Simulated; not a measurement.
# RbZn3As3, a composed functional: a self-consistent calculation at fixed positions

Program: an electronic-structure code (development build), plane waves with its own PAW datasets. The cell is a crystal's, with a point defect. It was generated, and needn't be a real material.

## Input

Lengths are in Å, energies in eV and positions fractional. Keys for the starting density, mixing and convergence are left out.

```yaml
crystal:
  lattice:
    - [4.114247, -0.018846, 0.020339]
    - [-0.018846, 4.121408, 0.020177]
    - [0.050488, 0.050087, 10.532743]
  atoms:
    - { symbol: Rb, position: [0.990822, 0.999193, 0.498314] }
    - { symbol: Zn, position: [0.004244, 0.498623, 0.161867] }
    - { symbol: Zn, position: [0.503517, 0.000127, 0.155989] }
    - { symbol: Zn, position: [0.507019, 0.98514, 0.845934] }
    - { symbol: As, position: [0.503209, 0.514246, 0.294325] }
    - { symbol: As, position: [0.501941, 0.491477, 0.710169] }
    - { symbol: As, position: [0.998024, 0.000742, 0.993901] }
kpoints:
  mp_grid: { grid: [5, 5, 2], shift: [0.5, 0.5, 0.5] }
magnetization:
  spin_polarized: false
scf:
  occupations: { method: cold, width: 0.0147 }
  lower_state_search: "off"
hamiltonian:
  pseudopotentials: { kind: paw }
  xc:
    exchange: { pbe: { weight: 1.0, kappa: 0.703, mu: 0.1483 } }
    correlation: pbesol
basis:
  ecutwfc: 420
```

## Result

- Free energy: -27583.6265 eV per cell, -3940.5181 eV per atom (its zero depends on the PAW datasets)
- Energy extrapolated to zero smearing: -27583.6265 eV per cell
- Valence electrons: 90
- k-points at the start of the run: 25
- Spin: not polarised

Electrons near each atom are the smooth valence density's integral over a sphere (radii in Å: Rb 1.40, Zn 1.40, As 1.40). The spheres may overlap, only waves up to 11 Å⁻¹ are summed, and the values aren't ionic charges.

| Atom | Electrons |
|---|---|
| Rb 1 | 7.45 |
| Zn 2 | 11.26 |
| Zn 3 | 11.24 |
| Zn 4 | 11.24 |
| As 5 | 14.13 |
| As 6 | 13.83 |
| As 7 | 14.01 |

Long-wave Fourier components of the smooth valence density, as its integral over the cell times exp(-iG·r), in electrons:

| h k l | d, Å | Re | Im |
|---|---|---|---|
| 0 0 1 | 10.532 | 17.7 | -9.30 |
| 0 0 2 | 5.266 | -15.2 | -7.46 |
| 0 1 0 | 4.121 | 3.31 | 1.22 |
| 1 0 0 | 4.114 | -16.0 | 1.25 |
| 0 1 1 | 3.850 | 18.6 | 8.48 |
| 1 0 1 | 3.845 | 6.28 | -7.67 |
| 0 1 -1 | 3.825 | 17.0 | -7.97 |
| 1 0 -1 | 3.819 | 6.86 | 7.55 |
| 0 0 3 | 3.511 | -5.06 | 0.00 |
| 0 1 2 | 3.261 | 29.2 | 7.65 |
| 1 0 2 | 3.257 | 35.4 | -7.56 |
| 0 1 -2 | 3.230 | 32.2 | -8.80 |
| 1 0 -2 | 3.227 | 36.1 | 7.51 |
| 1 -1 0 | 2.925 | 8.84 | 2.03 |

This state isn't known to be the ground state.
